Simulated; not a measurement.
# Sn8O16, PBE +U: a self-consistent calculation at fixed positions

Program: an electronic-structure code (development build), plane waves with its own PAW datasets. The cell is a crystal's, with a point defect. It was generated, and needn't be a real material.

## Input

Lengths are in Å, energies in eV and positions fractional. Keys for the starting density, mixing and convergence are left out.

```yaml
crystal:
  lattice:
    - [4.78048088, 4.78048088, 0.0]
    - [-4.78048088, 4.78048088, 0.0]
    - [0.0, 0.0, 6.31023477]
  atoms:
    - { symbol: Sn, position: [0.0, 0.010264178, 0.013092064] }
    - { symbol: Sn, position: [0.0, 0.010264178, 0.486907936] }
    - { symbol: Sn, position: [0.5, 0.5, 0.0] }
    - { symbol: Sn, position: [0.5, 0.5, 0.5] }
    - { symbol: Sn, position: [0.5, 0.0, 0.25] }
    - { symbol: Sn, position: [0.5, 0.0, 0.75] }
    - { symbol: Sn, position: [0.0, 0.5, 0.25] }
    - { symbol: Sn, position: [0.0, 0.484041338, 0.75] }
    - { symbol: O, position: [0.304, 0.0, 0.0] }
    - { symbol: O, position: [0.304, 0.0, 0.5] }
    - { symbol: O, position: [0.804, 0.5, 0.0] }
    - { symbol: O, position: [0.804, 0.5, 0.5] }
    - { symbol: O, position: [0.696, 0.0, 0.0] }
    - { symbol: O, position: [0.696, 0.0, 0.5] }
    - { symbol: O, position: [0.196, 0.5, 0.0] }
    - { symbol: O, position: [0.196, 0.5, 0.5] }
    - { symbol: O, position: [0.5, 0.696, 0.25] }
    - { symbol: O, position: [0.5, 0.696, 0.75] }
    - { symbol: O, position: [0.0, 0.196, 0.25] }
    - { symbol: O, position: [0.0, 0.196, 0.75] }
    - { symbol: O, position: [0.5, 0.304, 0.25] }
    - { symbol: O, position: [0.5, 0.304, 0.75] }
    - { symbol: O, position: [0.0, 0.804, 0.25] }
    - { symbol: O, position: [0.0, 0.804, 0.75], spin: 1.0 }
kpoints:
  mp_grid: { grid: [3, 3, 3], shift: [0.5, 0.5, 0.5] }
magnetization:
  spin_polarized: true
scf:
  occupations: { method: fermi_dirac, width: 0.0741 }
hamiltonian:
  pseudopotentials: { kind: paw }
  xc: pbe
  hubbard:
    projectors: all-electron-ortho-atomic
    sites: [{ species: O, l: p, u_eff: 7.68 }]
basis:
  ecutwfc: 420
total_charge: 1
```

## Result

- Free energy: -57235.7970 eV per cell, -2384.8249 eV per atom (its zero depends on the PAW datasets)
- Energy extrapolated to zero smearing: -57235.7970 eV per cell
- Valence electrons: 207
- k-points at the start of the run: 8
- Spin: collinear

Electrons near each atom are the smooth valence density's integral over a sphere (radii in Å: Sn 1.40, O 0.95). The spheres may overlap, only waves up to 11 Å⁻¹ are summed, and the values aren't ionic charges. The spin moments are the program's own, from other spheres that don't overlap.

| Atom | Electrons | Spin moment, μB |
|---|---|---|
| Sn 1 | 12.61 | 0.00 |
| Sn 2 | 12.61 | 0.00 |
| Sn 3 | 12.56 | 0.00 |
| Sn 4 | 12.56 | 0.00 |
| Sn 5 | 12.56 | 0.00 |
| Sn 6 | 12.56 | 0.00 |
| Sn 7 | 12.56 | 0.00 |
| Sn 8 | 12.62 | 0.00 |
| O 9 | 5.86 | 0.01 |
| O 10 | 5.86 | 0.01 |
| O 11 | 5.86 | 0.00 |
| O 12 | 5.86 | 0.00 |
| O 13 | 5.86 | 0.01 |
| O 14 | 5.86 | 0.01 |
| O 15 | 5.86 | 0.00 |
| O 16 | 5.86 | 0.00 |
| O 17 | 5.86 | 0.00 |
| O 18 | 5.86 | 0.00 |
| O 19 | 5.95 | 0.00 |
| O 20 | 5.89 | 0.00 |
| O 21 | 5.86 | 0.00 |
| O 22 | 5.86 | 0.00 |
| O 23 | 5.87 | 0.00 |
| O 24 | 5.52 | 0.86 |

Long-wave Fourier components of the smooth valence density, as its integral over the cell times exp(-iG·r), in electrons:

| h k l | d, Å | Re | Im |
|---|---|---|---|
| 0 1 0 | 6.761 | -0.13 | -2.92 |
| 1 0 0 | 6.761 | -0.33 | 0.00 |
| 0 0 1 | 6.310 | 0.00 | -2.18 |
| 1 1 0 | 4.780 | -0.09 | -2.64 |
| 1 -1 0 | 4.780 | -0.09 | 2.64 |
| 0 1 1 | 4.613 | 1.27 | -1.76 |
| 0 1 -1 | 4.613 | -1.27 | 1.76 |
| 1 0 1 | 4.613 | 0.00 | -1.99 |
| 1 0 -1 | 4.613 | 0.00 | 1.99 |
| 1 1 1 | 3.811 | 1.13 | -1.60 |
| 1 1 -1 | 3.811 | -1.13 | 1.60 |
| 1 -1 1 | 3.811 | -1.13 | -1.60 |
| 1 -1 -1 | 3.811 | 1.13 | 1.60 |
| 0 2 0 | 3.380 | 78.1 | -0.74 |

This state isn't known to be the ground state.
